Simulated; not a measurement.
# Pt2K2, a composed functional: a self-consistent calculation at fixed positions

Program: an electronic-structure code (development build), plane waves with its own PAW datasets. The cell is disordered. It was generated, and needn't be a real material.

## Input

Lengths are in Å, energies in eV and positions fractional. Keys for the starting density, mixing and convergence are left out.

```yaml
crystal:
  lattice:
    - [4.743991, -0.306858, 0.175235]
    - [-1.107649, 4.625758, 0.475369]
    - [0.252484, 0.217213, 5.539952]
  atoms:
    - { symbol: Pt, position: [0.771794, 0.56914, 0.160149] }
    - { symbol: Pt, position: [0.913399, 0.59054, 0.682045] }
    - { symbol: K, position: [0.491298, 0.963163, 0.84671] }
    - { symbol: K, position: [0.142348, 0.196755, 0.367592] }
kpoints:
  mp_grid: { grid: [4, 4, 4], shift: [0.0, 0.0, 0.5] }
magnetization:
  spin_polarized: false
scf:
  occupations: { method: gaussian, width: 0.0537 }
  lower_state_search: "off"
hamiltonian:
  pseudopotentials: { kind: paw }
  xc: { exchange: r2scan, correlation: pbesol }
basis:
  ecutwfc: 500
```

## Result

- Free energy: -28191.0722 eV per cell, -7047.7681 eV per atom (its zero depends on the PAW datasets)
- Energy extrapolated to zero smearing: -28191.0722 eV per cell
- Valence electrons: 54
- k-points at the start of the run: 32
- Spin: not polarised

Electrons near each atom are the smooth valence density's integral over a sphere (radii in Å: Pt 1.40, K 1.40). The spheres may overlap, only waves up to 11 Å⁻¹ are summed, and the values aren't ionic charges.

| Atom | Electrons |
|---|---|
| Pt 1 | 16.86 |
| Pt 2 | 16.88 |
| K 3 | 7.90 |
| K 4 | 7.92 |

Long-wave Fourier components of the smooth valence density, as its integral over the cell times exp(-iG·r), in electrons:

| h k l | d, Å | Re | Im |
|---|---|---|---|
| 0 0 1 | 5.464 | 1.15 | 1.61 |
| 1 0 0 | 4.519 | 11.8 | 16.2 |
| 0 1 0 | 4.518 | -16.5 | 9.05 |
| 1 -1 0 | 3.828 | -2.22 | -21.2 |
| 0 1 1 | 3.786 | -6.92 | 7.99 |
| 1 0 1 | 3.713 | -7.98 | 7.99 |
| 1 0 -1 | 3.290 | -10.2 | 5.60 |
| 0 1 -1 | 3.241 | 6.58 | 1.18 |
| 1 -1 -1 | 3.179 | -3.14 | 13.2 |
| 1 -1 1 | 3.093 | -1.77 | -17.3 |
| 1 1 0 | 2.799 | -22.6 | -13.6 |
| 0 0 2 | 2.732 | -13.0 | -7.85 |
| 1 1 1 | 2.687 | -8.55 | -8.78 |
| 0 1 2 | 2.519 | 17.4 | 13.8 |

This state isn't known to be the ground state.
